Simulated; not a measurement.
# Tl3Lu, PBEsol: a self-consistent calculation at fixed positions

Program: an electronic-structure code (development build), plane waves with its own PAW datasets. The cell is a crystal's, with a point defect. It was generated, and needn't be a real material.

## Input

Lengths are in Å, energies in eV and positions fractional. Keys for the starting density, mixing and convergence are left out.

```yaml
crystal:
  lattice:
    - [4.719893, -0.003468, 0.001355]
    - [-0.003468, 4.70036, -0.000446]
    - [0.001355, -0.000446, 4.712042]
  atoms:
    - { symbol: Tl, position: [0.998153, 0.996606, 0.004351] }
    - { symbol: Tl, position: [0.001441, 0.494638, 0.526693] }
    - { symbol: Lu, position: [0.515438, 0.964367, 0.48934] }
    - { symbol: Tl, position: [0.514656, 0.498244, 0.997466] }
kpoints:
  mp_grid: { grid: [4, 4, 4], shift: [0.0, 0.5, 0.5] }
magnetization:
  spin_polarized: false
scf:
  occupations: { method: fermi_dirac }
  lower_state_search: "off"
hamiltonian:
  pseudopotentials: { kind: paw }
  xc: pbesol
basis:
  ecutwfc: 420
```

## Result

- Free energy: -48499.1961 eV per cell, -12124.7990 eV per atom (its zero depends on the PAW datasets)
- Energy extrapolated to zero smearing: -48499.1718 eV per cell
- Valence electrons: 64
- k-points at the start of the run: 32
- Spin: not polarised

Electrons near each atom are the smooth valence density's integral over a sphere (radii in Å: Tl 1.40, Lu 1.40). The spheres may overlap, only waves up to 11 Å⁻¹ are summed, and the values aren't ionic charges.

| Atom | Electrons |
|---|---|
| Tl 1 | 11.33 |
| Tl 2 | 11.34 |
| Lu 3 | 22.76 |
| Tl 4 | 11.35 |

Long-wave Fourier components of the smooth valence density, as its integral over the cell times exp(-iG·r), in electrons:

| h k l | d, Å | Re | Im |
|---|---|---|---|
| 1 0 0 | 4.720 | -10.9 | 2.95 |
| 0 0 1 | 4.712 | -10.9 | 0.11 |
| 0 1 0 | 4.700 | 10.5 | 4.41 |
| 1 0 1 | 3.336 | 10.5 | 1.26 |
| 1 0 -1 | 3.334 | 10.3 | -3.05 |
| 1 -1 0 | 3.333 | -9.48 | 5.19 |
| 0 1 -1 | 3.328 | -10.3 | -0.90 |
| 1 1 0 | 3.328 | -10.3 | -2.85 |
| 0 1 1 | 3.328 | -9.69 | -6.48 |
| 1 -1 1 | 2.722 | 33.8 | -6.09 |
| 1 -1 -1 | 2.720 | 33.2 | -5.94 |
| 1 1 1 | 2.719 | 34.1 | 1.86 |
| 1 1 -1 | 2.718 | 34.3 | 1.91 |
| 2 0 0 | 2.360 | 29.3 | -3.71 |

This state isn't known to be the ground state.
